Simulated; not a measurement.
# O6Bi2Ag2, PBEsol with spin-orbit coupling: a self-consistent calculation at fixed positions

Program: an electronic-structure code (development build), plane waves with its own PAW datasets. The cell matches entry 1509237 of the Crystallography Open Database, at 1.045 times its volume per atom.

## Input

Lengths are in Å, energies in eV and positions fractional. Keys for the starting density, mixing and convergence are left out.

```yaml
crystal:
  lattice:
    - [5.724218, 0.0, 0.0]
    - [-2.862109, 4.957319, 0.0]
    - [0.0, -3.304876, 5.451929]
  atoms:
    - { symbol: O, position: [0.5375, 0.479, 0.7815] }
    - { symbol: O, position: [0.3025, 0.84, 0.7815] }
    - { symbol: O, position: [0.9415, 0.244, 0.7815] }
    - { symbol: O, position: [0.4625, 0.521, 0.2185] }
    - { symbol: O, position: [0.6975, 0.16, 0.2185] }
    - { symbol: O, position: [0.0585, 0.756, 0.2185] }
    - { symbol: Bi, position: [0.3404, 0.6808, 0.0212] }
    - { symbol: Bi, position: [0.6596, 0.3192, 0.9788] }
    - { symbol: Ag, position: [0.1312, 0.2624, 0.3936] }
    - { symbol: Ag, position: [0.8688, 0.7376, 0.6064] }
kpoints:
  mp_grid: { grid: [4, 4, 4], shift: [0.0, 0.0, 0.5] }
magnetization:
  noncollinear: true
  spin_orbit: true
scf:
  occupations: { method: fermi_dirac, width: 0.0206 }
hamiltonian:
  pseudopotentials: { kind: paw_fr }
  xc: pbesol
basis:
  ecutwfc: 420
```

## Result

- Free energy: -42969.5547 eV per cell, -4296.9555 eV per atom (its zero depends on the PAW datasets)
- Energy extrapolated to zero smearing: -42969.5523 eV per cell
- Valence electrons: 104
- k-points at the start of the run: 64 (the crystal's symmetry wasn't imposed)
- Spin: spinor wavefunctions, with every site's spin moment under 0.01 μB

Electrons near each atom are the smooth valence density's integral over a sphere (radii in Å: O 0.95, Bi 1.40, Ag 1.40). The spheres may overlap, only waves up to 11 Å⁻¹ are summed, and the values aren't ionic charges.

| Atom | Electrons |
|---|---|
| O 1 | 5.57 |
| O 2 | 5.57 |
| O 3 | 5.57 |
| O 4 | 5.57 |
| O 5 | 5.57 |
| O 6 | 5.57 |
| Bi 7 | 13.06 |
| Bi 8 | 13.06 |
| Ag 9 | 17.79 |
| Ag 10 | 17.79 |

Long-wave Fourier components of the smooth valence density, as its integral over the cell times exp(-iG·r), in electrons:

| h k l | d, Å | Re | Im |
|---|---|---|---|
| 0 0 1 | 5.452 | 3.89 | 0.00 |
| 1 0 0 | 4.744 | 5.82 | 0.00 |
| 1 -1 0 | 4.744 | 5.82 | 0.00 |
| 0 1 -1 | 4.744 | 5.82 | 0.00 |
| 0 1 0 | 4.239 | -15.4 | 0.00 |
| 1 -1 1 | 4.239 | -15.4 | 0.00 |
| 1 0 -1 | 4.239 | -15.4 | 0.00 |
| 1 0 1 | 3.154 | -33.8 | 0.00 |
| 1 -1 -1 | 3.154 | -33.8 | 0.00 |
| 0 1 -2 | 3.154 | -33.8 | 0.00 |
| 1 1 -1 | 2.862 | 27.4 | 0.00 |
| 1 -2 1 | 2.862 | 27.4 | 0.00 |
| 2 -1 0 | 2.862 | 27.4 | 0.00 |
| 0 1 1 | 2.730 | -15.7 | 0.00 |

This state isn't known to be the ground state.
